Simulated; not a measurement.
# PrAg2In2, PBE: a self-consistent calculation at fixed positions

Program: an electronic-structure code (development build), plane waves with its own PAW datasets. The cell is a known structure type with other elements put in, then strained and with its atoms displaced. It was generated, and needn't be a real material.

## Input

Lengths are in Å, energies in eV and positions fractional. Keys for the starting density, mixing and convergence are left out.

```yaml
crystal:
  lattice:
    - [-0.041332, 4.38835, -0.006411]
    - [4.407502, -0.041332, -0.004906]
    - [2.189271, 2.181593, -5.552171]
  atoms:
    - { symbol: Pr, position: [0.987236, 0.006465, 0.019789] }
    - { symbol: Ag, position: [0.72454, 0.221736, 0.4748] }
    - { symbol: Ag, position: [0.246205, 0.75978, 0.508774] }
    - { symbol: In, position: [0.316189, 0.389879, 0.222299] }
    - { symbol: In, position: [0.620377, 0.628608, 0.759868] }
kpoints:
  mp_grid: { grid: [5, 5, 3], shift: [0.0, 0.0, 0.5] }
magnetization:
  spin_polarized: false
scf:
  occupations: { method: fermi_dirac }
  lower_state_search: "off"
hamiltonian:
  pseudopotentials: { kind: paw }
  xc: pbe
basis:
  ecutwfc: 420
```

## Result

- Free energy: -33310.8768 eV per cell, -6662.1754 eV per atom (its zero depends on the PAW datasets)
- Energy extrapolated to zero smearing: -33310.6191 eV per cell
- Valence electrons: 77
- k-points at the start of the run: 38
- Spin: not polarised

Electrons near each atom are the smooth valence density's integral over a sphere (radii in Å: Pr 1.40, Ag 1.40, In 1.40). The spheres may overlap, only waves up to 11 Å⁻¹ are summed, and the values aren't ionic charges.

| Atom | Electrons |
|---|---|
| Pr 1 | 10.39 |
| Ag 2 | 18.32 |
| Ag 3 | 18.28 |
| In 4 | 11.85 |
| In 5 | 11.81 |

Long-wave Fourier components of the smooth valence density, as its integral over the cell times exp(-iG·r), in electrons:

| h k l | d, Å | Re | Im |
|---|---|---|---|
| 0 0 1 | 5.546 | -20.8 | -2.81 |
| 0 1 1 | 4.099 | -13.4 | -2.04 |
| 0 1 0 | 4.092 | -2.35 | 0.69 |
| 1 0 1 | 4.084 | -3.02 | -3.83 |
| 1 0 0 | 4.076 | -4.86 | -1.74 |
| 1 -1 0 | 3.139 | -5.34 | 3.76 |
| 1 1 1 | 3.080 | -3.79 | -2.49 |
| 0 1 2 | 2.836 | 20.6 | 0.22 |
| 1 0 2 | 2.832 | 3.45 | -0.56 |
| 0 1 -1 | 2.829 | 13.2 | -0.53 |
| 1 0 -1 | 2.823 | 14.5 | 2.52 |
| 0 0 2 | 2.773 | 14.3 | -0.39 |
| 1 -1 1 | 2.732 | 32.3 | 3.31 |
| 1 -1 -1 | 2.731 | 26.6 | 0.49 |

This state isn't known to be the ground state.
